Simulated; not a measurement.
# Yb4In4, PBE: a self-consistent calculation at fixed positions

Program: an electronic-structure code (development build), plane waves with its own PAW datasets. The cell is a crystal's, with a point defect. It was generated, and needn't be a real material.

## Input

Lengths are in Å, energies in eV and positions fractional. Keys for the starting density, mixing and convergence are left out.

```yaml
crystal:
  lattice:
    - [3.840983, 0.144925, -3.956794]
    - [0.10038, 7.385105, -0.189471]
    - [3.877905, -0.044545, 3.993716]
  atoms:
    - { symbol: Yb, position: [0.99549, 0.258899, 0.519303] }
    - { symbol: Yb, position: [0.98887, 0.756439, 0.496486] }
    - { symbol: In, position: [0.515787, 0.246458, 0.013774] }
    - { symbol: Yb, position: [0.501907, 0.757981, 0.992655] }
    - { symbol: In, position: [0.983446, 0.00518, 0.001528] }
    - { symbol: In, position: [0.004486, 0.498742, 0.001749] }
    - { symbol: In, position: [0.507756, 0.992973, 0.511877] }
    - { symbol: Yb, position: [0.515584, 0.497467, 0.507627] }
kpoints:
  mp_grid: { grid: [3, 3, 3], shift: [0.5, 0.5, 0.0] }
magnetization:
  spin_polarized: false
scf:
  occupations: { method: fermi_dirac }
  lower_state_search: "off"
hamiltonian:
  pseudopotentials: { kind: paw }
  xc: pbe
basis:
  ecutwfc: 420
```

## Result

- Free energy: -77573.6581 eV per cell, -9696.7073 eV per atom (its zero depends on the PAW datasets)
- Energy extrapolated to zero smearing: -77573.4783 eV per cell
- Valence electrons: 148
- k-points at the start of the run: 14
- Spin: not polarised

Electrons near each atom are the smooth valence density's integral over a sphere (radii in Å: Yb 1.40, In 1.40). The spheres may overlap, only waves up to 11 Å⁻¹ are summed, and the values aren't ionic charges.

| Atom | Electrons |
|---|---|
| Yb 1 | 22.04 |
| Yb 2 | 22.03 |
| In 3 | 11.39 |
| Yb 4 | 22.03 |
| In 5 | 11.45 |
| In 6 | 11.44 |
| In 7 | 11.46 |
| Yb 8 | 22.08 |

Long-wave Fourier components of the smooth valence density, as the integral over the cell of the density times exp(-iG·r), in electrons:

| h k l | d, Å | Re | Im |
|---|---|---|---|
| 0 1 0 | 7.377 | -9.44 | 10.2 |
| 0 0 1 | 5.564 | -20.1 | 3.71 |
| 1 0 0 | 5.506 | 0.12 | 6.79 |
| 1 1 0 | 4.530 | 8.03 | -10.5 |
| 0 1 -1 | 4.475 | 10.2 | 9.39 |
| 0 1 1 | 4.410 | 12.2 | 8.75 |
| 1 -1 0 | 4.303 | 8.08 | 10.1 |
| 1 0 -1 | 3.971 | -18.9 | -2.34 |
| 1 0 1 | 3.858 | -18.9 | -2.29 |
| 0 2 0 | 3.688 | -18.4 | 5.90 |
| 1 1 -1 | 3.572 | -12.9 | -7.24 |
| 1 1 1 | 3.457 | -4.43 | -7.07 |
| 1 -1 -1 | 3.426 | -7.32 | 11.9 |
| 1 -1 1 | 3.382 | -15.3 | 12.0 |

This state isn't known to be the ground state.
